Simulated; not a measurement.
# GaMn3N, a composed functional: a self-consistent calculation at fixed positions

Program: an electronic-structure code (development build), plane waves with its own PAW datasets. The cell is strained, with displaced atoms. It was generated, and needn't be a real material.

## Input

Lengths are in Å, energies in eV and positions fractional. Keys for the starting density, mixing and convergence are left out.

```yaml
crystal:
  lattice:
    - [3.778057, 0.049169, -0.046592]
    - [0.049169, 3.882066, -0.011247]
    - [-0.046592, -0.011247, 3.839956]
  atoms:
    - { symbol: Ga, position: [0.967962, 0.003427, 0.002781], spin: 0.0 }
    - { symbol: Mn, position: [0.013289, 0.44661, 0.492545], spin: 4.5 }
    - { symbol: Mn, position: [0.509228, 0.012969, 0.467626], spin: 4.5 }
    - { symbol: Mn, position: [0.464447, 0.526672, 0.028462], spin: 4.5 }
    - { symbol: "N", position: [0.503492, 0.472122, 0.539484], spin: 0.0 }
kpoints:
  mp_grid: { grid: [5, 5, 5], shift: [0, 0, 0] }
magnetization:
  spin_polarized: true
scf:
  occupations: { method: fermi_dirac, width: 0.0313 }
hamiltonian:
  pseudopotentials: { kind: paw }
  xc:
    exchange: hjs_pbesol
    correlation: pbesol
    exx: { coeff: 0.349, omega: 0.183 }
basis:
  ecutwfc: 420
```

## Result

- Free energy: -15780.2186 eV per cell, -3156.0437 eV per atom (its zero depends on the PAW datasets)
- Energy extrapolated to zero smearing: -15780.2176 eV per cell
- Valence electrons: 63
- k-points at the start of the run: 63
- Spin: collinear
- Total spin moment of the cell: about 3.8 μB

Electrons near each atom are the smooth valence density's integral over a sphere (radii in Å: Ga 1.40, Mn 1.40, N 1.02). The spheres may overlap, only waves up to 11 Å⁻¹ are summed, and the values aren't ionic charges. The spin moments are the program's own, from other spheres that don't overlap.

| Atom | Electrons | Spin moment, μB |
|---|---|---|
| Ga 1 | 12.49 | -0.08 |
| Mn 2 | 15.25 | -3.25 |
| Mn 3 | 15.19 | 3.18 |
| Mn 4 | 15.09 | 3.36 |
| N 5 | 5.40 | -0.04 |

Long-wave Fourier components of the smooth valence density, as the integral over the cell of the density times exp(-iG·r), in electrons:

| h k l | d, Å | Re | Im |
|---|---|---|---|
| 0 1 0 | 3.881 | -4.61 | -3.84 |
| 0 0 1 | 3.839 | -5.26 | -4.26 |
| 1 0 0 | 3.776 | -5.25 | -0.77 |
| 1 1 0 | 2.742 | 2.25 | 1.51 |
| 0 1 -1 | 2.737 | 1.70 | 6.77 |
| 1 0 -1 | 2.725 | 2.26 | -2.47 |
| 0 1 1 | 2.722 | 1.91 | 5.23 |
| 1 -1 0 | 2.673 | 1.83 | 8.65 |
| 1 0 1 | 2.660 | 1.64 | 2.03 |
| 1 1 -1 | 2.254 | 29.4 | 1.28 |
| 1 1 1 | 2.209 | 29.2 | 3.36 |
| 1 -1 -1 | 2.208 | 27.2 | 0.93 |
| 1 -1 1 | 2.180 | 28.5 | 3.18 |
| 0 2 0 | 1.940 | 28.5 | 1.35 |

This state isn't known to be the ground state.
